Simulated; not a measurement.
# Na4Ag2Sb2, a composed functional: a self-consistent calculation at fixed positions

Program: an electronic-structure code (development build), plane waves with its own PAW datasets. The cell is a known structure type with other elements put in, at an estimated volume, with no exact symmetry. It was generated, and needn't be a real material.

## Input

Lengths are in Å, energies in eV and positions fractional. Keys for the starting density, mixing and convergence are left out.

```yaml
crystal:
  lattice:
    - [4.69171211, 3.98745826, -0.02290025]
    - [4.6472471, -3.93517799, -0.0225634]
    - [0.02824524, 0.00024643, -5.76248132]
  atoms:
    - { symbol: Na, position: [0.682563, 0.967829, 0.778445] }
    - { symbol: Na, position: [0.291418, 0.069158, 0.288375] }
    - { symbol: Na, position: [0.94858, 0.689364, 0.2549] }
    - { symbol: Na, position: [0.0296, 0.329777, 0.736561] }
    - { symbol: Ag, position: [0.474931, 0.426278, 0.986007] }
    - { symbol: Ag, position: [0.459681, 0.473087, 0.461831] }
    - { symbol: Sb, position: [0.241828, 0.762149, 0.773379] }
    - { symbol: Sb, position: [0.820917, 0.198397, 0.218922] }
kpoints:
  mp_grid: { grid: [3, 3, 3], shift: [0.0, 0.5, 0.0] }
magnetization:
  spin_polarized: false
scf:
  occupations: { method: fermi_dirac }
  lower_state_search: "off"
hamiltonian:
  pseudopotentials: { kind: paw }
  xc:
    exchange: { pbe: { weight: 1.0, kappa: 0.609, mu: 0.2193 } }
    correlation: { pbe: { weight: 1.0, beta: 0.0355 } }
basis:
  ecutwfc: 420
```

## Result

- Free energy: -34144.9383 eV per cell, -4268.1173 eV per atom (its zero depends on the PAW datasets)
- Energy extrapolated to zero smearing: -34144.9356 eV per cell
- Valence electrons: 104
- k-points at the start of the run: 14
- Spin: not polarised

Electrons near each atom are the smooth valence density's integral over a sphere (radii in Å: Na 1.40, Ag 1.40, Sb 1.40). The spheres may overlap, only waves up to 11 Å⁻¹ are summed, and the values aren't ionic charges.

| Atom | Electrons |
|---|---|
| Na 1 | 8.25 |
| Na 2 | 8.28 |
| Na 3 | 8.25 |
| Na 4 | 8.26 |
| Ag 5 | 18.14 |
| Ag 6 | 18.05 |
| Sb 7 | 13.20 |
| Sb 8 | 13.20 |

Long-wave Fourier components of the smooth valence density, as the integral over the cell of the density times exp(-iG·r), in electrons:

| h k l | d, Å | Re | Im |
|---|---|---|---|
| 1 0 0 | 6.075 | -16.8 | -7.56 |
| 0 1 0 | 6.008 | -18.5 | -11.2 |
| 0 0 1 | 5.762 | 3.39 | -2.35 |
| 1 1 0 | 4.669 | 31.8 | 14.3 |
| 1 0 1 | 4.194 | 9.91 | 1.68 |
| 0 1 1 | 4.172 | -10.7 | -3.83 |
| 1 0 -1 | 4.168 | -10.9 | 7.56 |
| 0 1 -1 | 4.146 | 14.5 | -2.91 |
| 1 -1 0 | 3.961 | 7.25 | 2.62 |
| 1 1 1 | 3.645 | 2.87 | 3.43 |
| 1 1 -1 | 3.611 | 3.62 | 6.38 |
| 1 -1 1 | 3.264 | -21.4 | -10.6 |
| 1 -1 -1 | 3.264 | 14.8 | 7.58 |
| 2 0 0 | 3.037 | 10.2 | 16.1 |

This state isn't known to be the ground state.
